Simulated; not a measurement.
# WGe2, r2SCAN: a self-consistent calculation at fixed positions

Program: an electronic-structure code (development build), plane waves with its own PAW datasets. The cell matches entry 1539031 of the Crystallography Open Database, at 0.961 times its volume per atom.

## Input

Lengths are in Å, energies in eV and positions fractional. Keys for the starting density, mixing and convergence are left out.

```yaml
crystal:
  lattice:
    - [-1.63790855, 1.63790855, 4.40064586]
    - [1.63790855, -1.63790855, 4.40064586]
    - [1.63790855, 1.63790855, -4.40064586]
  atoms:
    - { symbol: W, position: [0.0, 0.0, 0.0] }
    - { symbol: Ge, position: [0.333, 0.333, 0.0] }
    - { symbol: Ge, position: [0.667, 0.667, 0.0] }
kpoints:
  mp_grid: { grid: [6, 6, 8], shift: [0.0, 0.0, 0.5] }
magnetization:
  spin_polarized: false
scf:
  occupations: { method: fermi_dirac, width: 0.0123 }
  lower_state_search: "off"
hamiltonian:
  pseudopotentials: { kind: paw }
  xc: r2scan
basis:
  ecutwfc: 500
```

## Result

- Free energy: -19002.4311 eV per cell, -6334.1437 eV per atom (its zero depends on the PAW datasets)
- Energy extrapolated to zero smearing: -19002.4308 eV per cell
- Valence electrons: 42
- k-points at the start of the run: 84
- Spin: not polarised

Electrons near each atom are the smooth valence density's integral over a sphere (radii in Å: W 1.40, Ge 1.40). The spheres may overlap, only waves up to 11 Å⁻¹ are summed, and the values aren't ionic charges.

| Atom | Electrons |
|---|---|
| W 1 | 12.40 |
| Ge 2 | 13.20 |
| Ge 3 | 13.20 |

Long-wave Fourier components of the smooth valence density, as its integral over the cell times exp(-iG·r), in electrons:

| h k l | d, Å | Re | Im |
|---|---|---|---|
| 1 1 -1 | 4.401 | -1.38 | 0.00 |
| 0 1 -1 | 3.070 | -2.24 | 0.00 |
| 0 1 0 | 3.070 | -2.23 | 0.00 |
| 1 0 0 | 3.070 | -2.23 | 0.00 |
| 1 0 -1 | 3.070 | -2.24 | 0.00 |
| 0 0 1 | 2.316 | 21.4 | 0.00 |
| 1 -1 0 | 2.316 | 21.4 | 0.00 |
| 2 2 -2 | 2.200 | -3.19 | 0.00 |
| 1 2 -2 | 2.185 | 20.2 | 0.00 |
| 1 2 -1 | 2.185 | 20.2 | 0.00 |
| 2 1 -1 | 2.185 | 20.2 | 0.00 |
| 2 1 -2 | 2.185 | 20.2 | 0.00 |
| 0 2 -1 | 2.050 | -3.43 | 0.00 |
| 1 1 0 | 2.050 | -3.44 | 0.00 |

This state isn't known to be the ground state.
